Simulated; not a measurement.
# Sm2O2Ge2, r2SCAN: a self-consistent calculation at fixed positions

Program: an electronic-structure code (development build), plane waves with its own PAW datasets. The cell is a known structure type with other elements put in, at an estimated volume. It was generated, and needn't be a real material.

## Input

Lengths are in Å, energies in eV and positions fractional. Keys for the starting density, mixing and convergence are left out.

```yaml
crystal:
  lattice:
    - [3.769332, 0.0, 0.0]
    - [0.0, 3.769332, 0.0]
    - [0.0, 0.0, 6.36205]
  atoms:
    - { symbol: Sm, position: [0.0, 0.5, 0.17] }
    - { symbol: Sm, position: [0.5, 0.0, 0.83] }
    - { symbol: O, position: [0.0, 0.0, 0.0] }
    - { symbol: O, position: [0.5, 0.5, 0.0] }
    - { symbol: Ge, position: [0.0, 0.5, 0.63] }
    - { symbol: Ge, position: [0.5, 0.0, 0.37] }
kpoints:
  mp_grid: { grid: [5, 5, 3], shift: [0.0, 0.0, 0.5] }
magnetization:
  spin_polarized: false
scf:
  occupations: { method: gaussian, width: 0.0324 }
  lower_state_search: standard
hamiltonian:
  pseudopotentials: { kind: paw }
  xc: r2scan
basis:
  ecutwfc: 500
```

## Result

- Free energy: -26253.3098 eV per cell, -4375.5516 eV per atom (its zero depends on the PAW datasets)
- Energy extrapolated to zero smearing: -26253.3078 eV per cell
- Valence electrons: 72
- k-points at the start of the run: 38 (the crystal's symmetry wasn't imposed)
- Spin: not polarised

Electrons near each atom are the smooth valence density's integral over a sphere (radii in Å: Sm 1.40, O 0.95, Ge 1.40). The spheres may overlap, only waves up to 11 Å⁻¹ are summed, and the values aren't ionic charges.

| Atom | Electrons |
|---|---|
| Sm 1 | 14.14 |
| Sm 2 | 14.14 |
| O 3 | 5.86 |
| O 4 | 5.86 |
| Ge 5 | 12.95 |
| Ge 6 | 12.95 |

Long-wave Fourier components of the smooth valence density, as its integral over the cell times exp(-iG·r), in electrons:

| h k l | d, Å | Re | Im |
|---|---|---|---|
| 0 0 1 | 6.362 | 6.98 | 0.00 |
| 0 1 1 | 3.243 | -0.02 | 1.64 |
| 0 1 -1 | 3.243 | 0.02 | -1.64 |
| 1 0 1 | 3.243 | 0.02 | -1.64 |
| 1 0 -1 | 3.243 | -0.02 | 1.64 |
| 0 0 2 | 3.181 | -1.72 | 0.00 |
| 1 1 0 | 2.665 | -24.9 | -0.04 |
| 1 -1 0 | 2.665 | -24.9 | 0.00 |
| 1 1 1 | 2.458 | 12.7 | -0.01 |
| 1 1 -1 | 2.458 | 12.7 | -0.01 |
| 1 -1 1 | 2.458 | 12.7 | 0.00 |
| 1 -1 -1 | 2.458 | 12.7 | 0.00 |
| 0 1 2 | 2.431 | -0.01 | 28.3 |
| 0 1 -2 | 2.431 | 0.01 | -28.3 |

This state isn't known to be the ground state.
